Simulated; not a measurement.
# Ru2Sc2O4, PBE: a self-consistent calculation at fixed positions

Program: an electronic-structure code (development build), plane waves with its own PAW datasets. The cell is a known structure type with other elements put in, at an estimated volume. It was generated, and needn't be a real material.

## Input

Lengths are in Å, energies in eV and positions fractional. Keys for the starting density, mixing and convergence are left out.

```yaml
crystal:
  lattice:
    - [3.290375, 0.0, 0.0]
    - [-1.645187, 2.849551, 0.0]
    - [0.0, 0.0, 11.60085]
  atoms:
    - { symbol: Ru, position: [0.3333, 0.6667, 0.25], spin: 2, spin_axis: [0.44721, 0.0, 0.89443] }
    - { symbol: Ru, position: [0.6666, 0.3333, 0.75], spin: 2, spin_axis: [0.44721, 0.0, -0.89443] }
    - { symbol: Sc, position: [0.0, 0.0, 0.0] }
    - { symbol: Sc, position: [0.0, 0.0, 0.5] }
    - { symbol: O, position: [0.3333, 0.6667, 0.08994] }
    - { symbol: O, position: [0.6666, 0.3333, 0.58994] }
    - { symbol: O, position: [0.3333, 0.6667, 0.41006] }
    - { symbol: O, position: [0.6667, 0.3334, 0.91006] }
kpoints:
  mp_grid: { grid: [6, 6, 2], shift: [0.0, 0.0, 0.0] }
magnetization:
  noncollinear: true
  spin_orbit: false
scf:
  occupations: { method: fermi_dirac }
hamiltonian:
  pseudopotentials: { kind: paw }
  xc: pbe
basis:
  ecutwfc: 420
```

## Result

- Free energy: -18303.4460 eV per cell, -2287.9307 eV per atom (its zero depends on the PAW datasets)
- Energy extrapolated to zero smearing: -18303.3758 eV per cell
- Valence electrons: 78
- k-points at the start of the run: 40
- Spin: spinor wavefunctions
- Total spin moment of the cell: about (0.0, 0.0, 0.0) μB

Electrons near each atom are the smooth valence density's integral over a sphere (radii in Å: Ru 1.40, Sc 1.40, O 0.95). The spheres may overlap, only waves up to 11 Å⁻¹ are summed, and the values aren't ionic charges. The spin moments are the program's own, under a smooth weight round each atom that overlaps its neighbours', so an atom can show some of a neighbour's spin and they needn't add up to the total.

| Atom | Electrons | Spin moment (x, y, z), μB |
|---|---|---|
| Ru 1 | 15.35 | 0.01, 0.00, 1.49 |
| Ru 2 | 15.35 | -0.01, 0.00, -1.49 |
| Sc 3 | 9.85 | 0.00, 0.00, 0.00 |
| Sc 4 | 9.85 | 0.00, 0.00, 0.00 |
| O 5 | 5.80 | 0.00, 0.00, 0.24 |
| O 6 | 5.80 | 0.00, 0.00, -0.24 |
| O 7 | 5.80 | 0.00, 0.00, 0.24 |
| O 8 | 5.80 | 0.00, 0.00, -0.24 |

Long-wave Fourier components of the smooth valence density, as its integral over the cell times exp(-iG·r), in electrons:

| h k l | d, Å | Re | Im |
|---|---|---|---|
| 0 0 2 | 5.800 | 0.06 | 0.00 |
| 0 0 4 | 2.900 | 20.2 | 0.00 |
| 0 1 0 | 2.850 | -5.67 | 0.00 |
| 1 0 0 | 2.849 | -5.67 | 0.00 |
| 1 -1 0 | 2.849 | -5.67 | -0.01 |
| 0 1 1 | 2.767 | 23.0 | 0.00 |
| 0 1 -1 | 2.767 | -23.0 | 0.00 |
| 1 0 1 | 2.767 | -23.0 | 0.00 |
| 1 0 -1 | 2.767 | 23.0 | 0.01 |
| 1 -1 1 | 2.767 | 23.0 | 0.01 |
| 1 -1 -1 | 2.767 | -23.0 | -0.01 |
| 0 1 2 | 2.558 | 15.5 | 0.00 |
| 0 1 -2 | 2.558 | 15.5 | 0.00 |
| 1 0 2 | 2.558 | 15.5 | 0.00 |

This state isn't known to be the ground state.
